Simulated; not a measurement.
# Ni3Al3Tb3, r2SCAN: a self-consistent calculation at fixed positions

Program: an electronic-structure code (development build), plane waves with its own PAW datasets. The cell is strained, with displaced atoms. It was generated, and needn't be a real material.

## Input

Lengths are in Å, energies in eV and positions fractional. Keys for the starting density, mixing and convergence are left out.

```yaml
crystal:
  lattice:
    - [6.811214, 0.03861, 0.059673]
    - [-3.37217, 6.182707, -0.117681]
    - [0.03438, -0.05844, 3.971621]
  atoms:
    - { symbol: Ni, position: [0.017825, 0.991743, 0.491694] }
    - { symbol: Al, position: [0.277815, 0.966769, 0.021029] }
    - { symbol: Al, position: [0.787107, 0.7417, 0.001256] }
    - { symbol: Al, position: [0.051962, 0.292761, 0.996158] }
    - { symbol: Ni, position: [0.352628, 0.694382, 0.031452] }
    - { symbol: Ni, position: [0.64302, 0.317125, 0.92624] }
    - { symbol: Tb, position: [0.542509, 0.996085, 0.556666] }
    - { symbol: Tb, position: [0.470901, 0.464462, 0.533446] }
    - { symbol: Tb, position: [0.972534, 0.530204, 0.575094] }
kpoints:
  mp_grid: { grid: [3, 3, 5], shift: [0.0, 0.5, 0.5] }
magnetization:
  spin_polarized: false
scf:
  occupations: { method: fermi_dirac }
  lower_state_search: standard
hamiltonian:
  pseudopotentials: { kind: paw }
  xc: r2scan
basis:
  ecutwfc: 500
```

## Result

- Free energy: -49012.1276 eV per cell, -5445.7920 eV per atom (its zero depends on the PAW datasets)
- Energy extrapolated to zero smearing: -49011.9562 eV per cell
- Valence electrons: 120
- k-points at the start of the run: 23
- Spin: not polarised

Electrons near each atom are the smooth valence density's integral over a sphere (radii in Å: Ni 1.38, Al 1.40, Tb 1.40). The spheres may overlap, only waves up to 11 Å⁻¹ are summed, and the values aren't ionic charges.

| Atom | Electrons |
|---|---|
| Ni 1 | 17.44 |
| Al 2 | 2.45 |
| Al 3 | 2.13 |
| Al 4 | 2.05 |
| Ni 5 | 17.87 |
| Ni 6 | 17.96 |
| Tb 7 | 17.07 |
| Tb 8 | 16.97 |
| Tb 9 | 17.03 |

Long-wave Fourier components of the smooth valence density, as its integral over the cell times exp(-iG·r), in electrons:

| h k l | d, Å | Re | Im |
|---|---|---|---|
| 0 1 0 | 6.200 | -10.3 | 1.73 |
| 1 0 0 | 5.998 | -17.6 | 1.31 |
| 1 -1 0 | 5.941 | -13.6 | -5.77 |
| 0 0 1 | 3.970 | -21.9 | 17.1 |
| 1 1 0 | 3.551 | 27.8 | 5.38 |
| 1 -2 0 | 3.515 | 27.6 | 11.8 |
| 2 -1 0 | 3.405 | 29.8 | -15.1 |
| 0 1 -1 | 3.388 | -20.9 | 7.72 |
| 1 -1 1 | 3.346 | -9.16 | -5.39 |
| 1 0 1 | 3.313 | -26.7 | -6.81 |
| 1 0 -1 | 3.308 | -8.56 | 1.61 |
| 0 1 1 | 3.300 | -4.76 | -5.02 |
| 1 -1 -1 | 3.257 | -26.5 | 12.5 |
| 0 2 0 | 3.100 | 27.0 | 4.74 |

This state isn't known to be the ground state.
